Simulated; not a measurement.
# Ni2Ge3Sn, PBE: a self-consistent calculation at fixed positions

Program: an electronic-structure code (development build), plane waves with its own PAW datasets. The cell is a crystal's, with a point defect. It was generated, and needn't be a real material.

## Input

Lengths are in Å, energies in eV and positions fractional. Keys for the starting density, mixing and convergence are left out.

```yaml
crystal:
  lattice:
    - [-3.031944, 5.928598, 3.016559]
    - [2.962302, 0.018423, 2.910071]
    - [3.077914, 3.035878, -0.097188]
  atoms:
    - { symbol: Ni, position: [0.991122, 0.971652, 0.019167] }
    - { symbol: Ni, position: [0.499301, 0.45593, 0.0192] }
    - { symbol: Ge, position: [0.129046, 0.440289, 0.221445] }
    - { symbol: Ge, position: [0.619032, 0.871865, 0.298662] }
    - { symbol: Sn, position: [0.401732, 0.10034, 0.738999] }
    - { symbol: Ge, position: [0.867534, 0.618757, 0.82157] }
kpoints:
  mp_grid: { grid: [3, 5, 5], shift: [0.0, 0.0, 0.0] }
magnetization:
  spin_polarized: false
scf:
  occupations: { method: fermi_dirac }
  lower_state_search: "off"
hamiltonian:
  pseudopotentials: { kind: paw }
  xc: pbe
basis:
  ecutwfc: 420
```

## Result

- Free energy: -30588.6131 eV per cell, -5098.1022 eV per atom (its zero depends on the PAW datasets)
- Energy extrapolated to zero smearing: -30588.5643 eV per cell
- Valence electrons: 92
- k-points at the start of the run: 38
- Spin: not polarised

Electrons near each atom are the smooth valence density's integral over a sphere (radii in Å: Ni 1.38, Ge 1.40, Sn 1.40). The spheres may overlap, only waves up to 11 Å⁻¹ are summed, and the values aren't ionic charges.

| Atom | Electrons |
|---|---|
| Ni 1 | 17.78 |
| Ni 2 | 17.96 |
| Ge 3 | 12.87 |
| Ge 4 | 12.97 |
| Sn 5 | 12.42 |
| Ge 6 | 12.86 |

Long-wave Fourier components of the smooth valence density, as its integral over the cell times exp(-iG·r), in electrons:

| h k l | d, Å | Re | Im |
|---|---|---|---|
| 1 0 0 | 6.958 | -2.03 | 2.62 |
| 1 0 1 | 3.671 | 5.03 | 0.00 |
| 0 1 1 | 3.621 | -5.22 | 2.32 |
| 0 0 1 | 3.576 | 31.8 | -5.21 |
| 0 1 0 | 3.561 | -2.41 | 4.01 |
| 2 0 0 | 3.479 | 31.3 | -0.04 |
| 1 1 1 | 3.426 | 30.7 | 5.38 |
| 1 -1 0 | 3.399 | 21.4 | -4.66 |
| 1 -1 -1 | 3.034 | -7.71 | -8.32 |
| 2 0 1 | 2.994 | -8.62 | 4.83 |
| 1 1 0 | 2.982 | -9.68 | 9.74 |
| 1 0 -1 | 2.846 | 8.62 | 1.31 |
| 2 1 1 | 2.717 | -0.29 | -2.74 |
| 2 -1 0 | 2.716 | 2.68 | 5.08 |

This state isn't known to be the ground state.
